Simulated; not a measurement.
# LiSnAg2, PBE: a self-consistent calculation at fixed positions

Program: an electronic-structure code (development build), plane waves with its own PAW datasets. The cell is a known structure type with other elements put in, then strained and with its atoms displaced. It was generated, and needn't be a real material.

## Input

Lengths are in Å, energies in eV and positions fractional. Keys for the starting density, mixing and convergence are left out.

```yaml
crystal:
  lattice:
    - [0.045858, 3.231365, 3.242577]
    - [3.279527, 0.034879, 3.253555]
    - [3.353167, 3.315983, -0.038761]
  atoms:
    - { symbol: Li, position: [0.479774, 0.532364, 0.498396] }
    - { symbol: Sn, position: [0.009902, 0.978095, 0.974531] }
    - { symbol: Ag, position: [0.266318, 0.268071, 0.243363] }
    - { symbol: Ag, position: [0.719758, 0.825237, 0.784135] }
kpoints:
  mp_grid: { grid: [5, 5, 5], shift: [0.5, 0.0, 0.5] }
magnetization:
  spin_polarized: false
scf:
  occupations: { method: cold, width: 0.0588 }
  lower_state_search: "off"
hamiltonian:
  pseudopotentials: { kind: paw }
  xc: pbe
basis:
  ecutwfc: 420
```

## Result

- Free energy: -21410.1236 eV per cell, -5352.5309 eV per atom (its zero depends on the PAW datasets)
- Energy extrapolated to zero smearing: -21410.1238 eV per cell
- Valence electrons: 55
- k-points at the start of the run: 63
- Spin: not polarised

Electrons near each atom are the smooth valence density's integral over a sphere (radii in Å: Li 1.40, Sn 1.40, Ag 1.40). The spheres may overlap, only waves up to 11 Å⁻¹ are summed, and the values aren't ionic charges.

| Atom | Electrons |
|---|---|
| Li 1 | 2.78 |
| Sn 2 | 12.47 |
| Ag 3 | 18.15 |
| Ag 4 | 18.24 |

Long-wave Fourier components of the smooth valence density, as the integral over the cell of the density times exp(-iG·r), in electrons:

| h k l | d, Å | Re | Im |
|---|---|---|---|
| 0 0 1 | 3.854 | 11.3 | 1.20 |
| 1 1 1 | 3.794 | 2.91 | 3.94 |
| 0 1 0 | 3.741 | 12.4 | 0.23 |
| 1 0 0 | 3.723 | 3.31 | -1.05 |
| 0 1 1 | 3.292 | -13.5 | 11.7 |
| 1 1 0 | 3.267 | -15.2 | 7.14 |
| 1 0 1 | 3.254 | -16.0 | 2.27 |
| 1 1 2 | 2.357 | 25.2 | -5.65 |
| 1 0 -1 | 2.328 | 26.9 | 1.31 |
| 0 1 -1 | 2.323 | 27.4 | -4.59 |
| 1 2 1 | 2.309 | 22.4 | -9.20 |
| 2 1 1 | 2.288 | 26.4 | -4.53 |
| 1 -1 0 | 2.273 | 24.9 | 5.42 |
| 0 1 2 | 2.009 | -3.12 | 5.82 |

This state isn't known to be the ground state.
